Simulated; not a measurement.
# As2B2, r2SCAN: a self-consistent calculation at fixed positions

Program: an electronic-structure code (development build), plane waves with its own PAW datasets. The cell is a crystal's, with a point defect. It was generated, and needn't be a real material.

## Input

Lengths are in Å, energies in eV and positions fractional. Keys for the starting density, mixing and convergence are left out.

```yaml
crystal:
  lattice:
    - [-2.503414, 0.013747, 2.531173]
    - [2.468149, -0.000297, 2.495909]
    - [-0.014045, 4.98575, 0.01345]
  atoms:
    - { symbol: As, position: [0.016854, 0.524423, 0.28537] }
    - { symbol: B, position: [0.473967, 0.999736, 0.726411] }
    - { symbol: As, position: [0.033511, 0.006819, 0.034525] }
    - { symbol: B, position: [0.457306, 0.538682, 0.517372] }
kpoints:
  mp_grid: { grid: [5, 5, 4], shift: [0.5, 0.0, 0.5] }
magnetization:
  spin_polarized: false
scf:
  occupations: { method: fermi_dirac }
  lower_state_search: "off"
hamiltonian:
  pseudopotentials: { kind: paw }
  xc: r2scan
basis:
  ecutwfc: 500
```

## Result

- Free energy: -10038.9253 eV per cell, -2509.7313 eV per atom (its zero depends on the PAW datasets)
- Energy extrapolated to zero smearing: -10038.9196 eV per cell
- Valence electrons: 36
- k-points at the start of the run: 50
- Spin: not polarised

Electrons near each atom are the smooth valence density's integral over a sphere (radii in Å: As 1.40, B 1.15). The spheres may overlap, only waves up to 11 Å⁻¹ are summed, and the values aren't ionic charges.

| Atom | Electrons |
|---|---|
| As 1 | 14.82 |
| B 2 | 2.47 |
| As 3 | 14.66 |
| B 4 | 2.77 |

Long-wave Fourier components of the smooth valence density, as its integral over the cell times exp(-iG·r), in electrons:

| h k l | d, Å | Re | Im |
|---|---|---|---|
| 0 0 1 | 4.986 | 6.99 | -12.5 |
| 1 0 0 | 3.560 | 18.4 | -4.20 |
| 0 1 0 | 3.510 | 0.14 | 1.60 |
| 1 0 1 | 2.908 | 7.50 | -14.4 |
| 1 0 -1 | 2.886 | 9.87 | 11.6 |
| 0 1 -1 | 2.870 | 11.4 | -9.38 |
| 0 1 1 | 2.870 | 14.1 | 7.32 |
| 1 1 0 | 2.513 | 0.09 | -0.07 |
| 0 0 2 | 2.493 | 0.10 | -0.42 |
| 1 -1 0 | 2.486 | -0.18 | -1.57 |
| 1 1 1 | 2.249 | 10.5 | 2.97 |
| 1 1 -1 | 2.240 | 7.02 | -7.81 |
| 1 -1 1 | 2.229 | 8.42 | 4.02 |
| 1 -1 -1 | 2.220 | 9.57 | -7.12 |

This state isn't known to be the ground state.
